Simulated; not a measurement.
# Ca2S2O8, a composed functional: a self-consistent calculation at fixed positions

Program: an electronic-structure code (development build), plane waves with its own PAW datasets. The cell is disordered. It was generated, and needn't be a real material.

## Input

Lengths are in Å, energies in eV and positions fractional. Keys for the starting density, mixing and convergence are left out.

```yaml
crystal:
  lattice:
    - [5.166602, -0.526565, -0.504193]
    - [0.950676, 5.687708, -0.227673]
    - [0.209356, 0.08649, 5.396265]
  atoms:
    - { symbol: Ca, position: [0.427482, 0.880591, 0.619053] }
    - { symbol: Ca, position: [0.08966, 0.730456, 0.097586] }
    - { symbol: S, position: [0.879582, 0.129952, 0.662057] }
    - { symbol: S, position: [0.317577, 0.386989, 0.552988] }
    - { symbol: O, position: [0.916483, 0.428362, 0.40659] }
    - { symbol: O, position: [0.693532, 0.504401, 0.90932] }
    - { symbol: O, position: [0.084752, 0.303893, 0.939186] }
    - { symbol: O, position: [0.080993, 0.136858, 0.328966] }
    - { symbol: O, position: [0.926508, 0.698515, 0.61426] }
    - { symbol: O, position: [0.660899, 0.005713, 0.053078] }
    - { symbol: O, position: [0.361782, 0.261149, 0.173158] }
    - { symbol: O, position: [0.574093, 0.503724, 0.277857] }
kpoints:
  mp_grid: { grid: [4, 3, 4], shift: [0.5, 0.5, 0.5] }
magnetization:
  spin_polarized: false
scf:
  occupations: { method: fermi_dirac, width: 0.069 }
  lower_state_search: "off"
hamiltonian:
  pseudopotentials: { kind: paw }
  xc: { exchange: rpbe, correlation: pbe }
basis:
  ecutwfc: 420
```

## Result

- Free energy: -9982.9355 eV per cell, -831.9113 eV per atom (its zero depends on the PAW datasets)
- Energy extrapolated to zero smearing: -9982.8625 eV per cell
- Valence electrons: 80
- k-points at the start of the run: 24
- Spin: not polarised

Electrons near each atom are the smooth valence density's integral over a sphere (radii in Å: Ca 1.40, S 1.32, O 0.95). The spheres may overlap, only waves up to 11 Å⁻¹ are summed, and the values aren't ionic charges.

| Atom | Electrons |
|---|---|
| Ca 1 | 8.34 |
| Ca 2 | 8.28 |
| S 3 | 4.98 |
| S 4 | 5.02 |
| O 5 | 5.31 |
| O 6 | 5.25 |
| O 7 | 5.34 |
| O 8 | 5.42 |
| O 9 | 5.36 |
| O 10 | 5.32 |
| O 11 | 5.26 |
| O 12 | 5.30 |

Long-wave Fourier components of the smooth valence density, as the integral over the cell of the density times exp(-iG·r), in electrons:

| h k l | d, Å | Re | Im |
|---|---|---|---|
| 0 1 0 | 5.757 | -6.19 | -4.85 |
| 0 0 1 | 5.391 | -0.67 | -4.91 |
| 1 0 0 | 5.197 | 6.76 | -0.48 |
| 1 1 0 | 3.992 | -6.29 | -4.66 |
| 0 1 -1 | 3.962 | 6.62 | -4.86 |
| 0 1 1 | 3.909 | -6.59 | 2.49 |
| 1 0 -1 | 3.856 | 3.88 | 2.38 |
| 1 -1 0 | 3.736 | 1.49 | -2.56 |
| 1 0 1 | 3.636 | -5.11 | 1.79 |
| 1 1 -1 | 3.295 | -2.83 | 11.2 |
| 1 1 1 | 3.128 | 3.69 | 4.50 |
| 1 -1 -1 | 3.120 | 5.09 | 5.63 |
| 1 -1 1 | 3.023 | -3.45 | -7.48 |
| 0 2 0 | 2.879 | -0.71 | 2.80 |

This state isn't known to be the ground state.
